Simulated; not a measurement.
# CeB6, PBE: a self-consistent calculation at fixed positions

Program: an electronic-structure code (development build), plane waves with its own PAW datasets. The cell matches entry 2103133 of the Crystallography Open Database, at 0.967 times its volume per atom.

## Input

Lengths are in Å, energies in eV and positions fractional. Keys for the starting density, mixing and convergence are left out.

```yaml
crystal:
  lattice:
    - [4.09052913, 0.0, 0.0]
    - [0.0, 4.09052913, 0.0]
    - [0.0, 0.0, 4.09052913]
  atoms:
    - { symbol: Ce, position: [0.5, 0.5, 0.5], spin: 1.0 }
    - { symbol: B, position: [0.0, 0.0, 0.2984] }
    - { symbol: B, position: [0.0, 0.0, 0.7016] }
    - { symbol: B, position: [0.2984, 0.0, 0.0] }
    - { symbol: B, position: [0.7016, 0.0, 0.0] }
    - { symbol: B, position: [0.0, 0.2984, 0.0] }
    - { symbol: B, position: [0.0, 0.7016, 0.0] }
kpoints:
  mp_grid: { grid: [5, 5, 5], shift: [0.0, 0.0, 0.0] }
magnetization:
  spin_polarized: true
scf:
  occupations: { method: gaussian, width: 0.0183 }
hamiltonian:
  pseudopotentials: { kind: paw }
  xc: pbe
basis:
  ecutwfc: 420
```

## Result

- Free energy: -7514.6435 eV per cell, -1073.5205 eV per atom (its zero depends on the PAW datasets)
- Energy extrapolated to zero smearing: -7514.6431 eV per cell
- Valence electrons: 30
- k-points at the start of the run: 63 (the crystal's symmetry wasn't imposed)
- Spin: collinear
- Total spin moment of the cell: about 0.8 μB

Electrons near each atom are the smooth valence density's integral over a sphere (radii in Å: Ce 1.40, B 1.15). The spheres may overlap, only waves up to 11 Å⁻¹ are summed, and the values aren't ionic charges. The spin moments are the program's own, from other spheres that don't overlap.

| Atom | Electrons | Spin moment, μB |
|---|---|---|
| Ce 1 | 9.31 | 0.68 |
| B 2 | 3.71 | 0.00 |
| B 3 | 3.71 | 0.00 |
| B 4 | 3.71 | 0.00 |
| B 5 | 3.71 | 0.00 |
| B 6 | 3.71 | 0.00 |
| B 7 | 3.71 | 0.00 |

Long-wave Fourier components of the smooth valence density, as its integral over the cell times exp(-iG·r), in electrons:

| h k l | d, Å | Re | Im |
|---|---|---|---|
| 0 1 1 | 2.892 | 5.35 | 0.00 |
| 0 1 -1 | 2.892 | 5.35 | 0.00 |
| 1 0 1 | 2.892 | 5.33 | 0.00 |
| 1 0 -1 | 2.892 | 5.33 | 0.00 |
| 1 1 0 | 2.892 | 5.34 | 0.00 |
| 1 -1 0 | 2.892 | 5.34 | 0.00 |
| 1 1 1 | 2.362 | -4.45 | 0.00 |
| 1 1 -1 | 2.362 | -4.45 | 0.00 |
| 1 -1 1 | 2.362 | -4.45 | 0.00 |
| 1 -1 -1 | 2.362 | -4.45 | 0.00 |
| 0 0 2 | 2.045 | 3.16 | 0.00 |
| 0 2 0 | 2.045 | 3.16 | 0.00 |
| 2 0 0 | 2.045 | 3.15 | 0.00 |
| 0 1 2 | 1.829 | -1.03 | 0.00 |

This state isn't known to be the ground state. An open f shell has many self-consistent states, and a run often ends in a higher one.
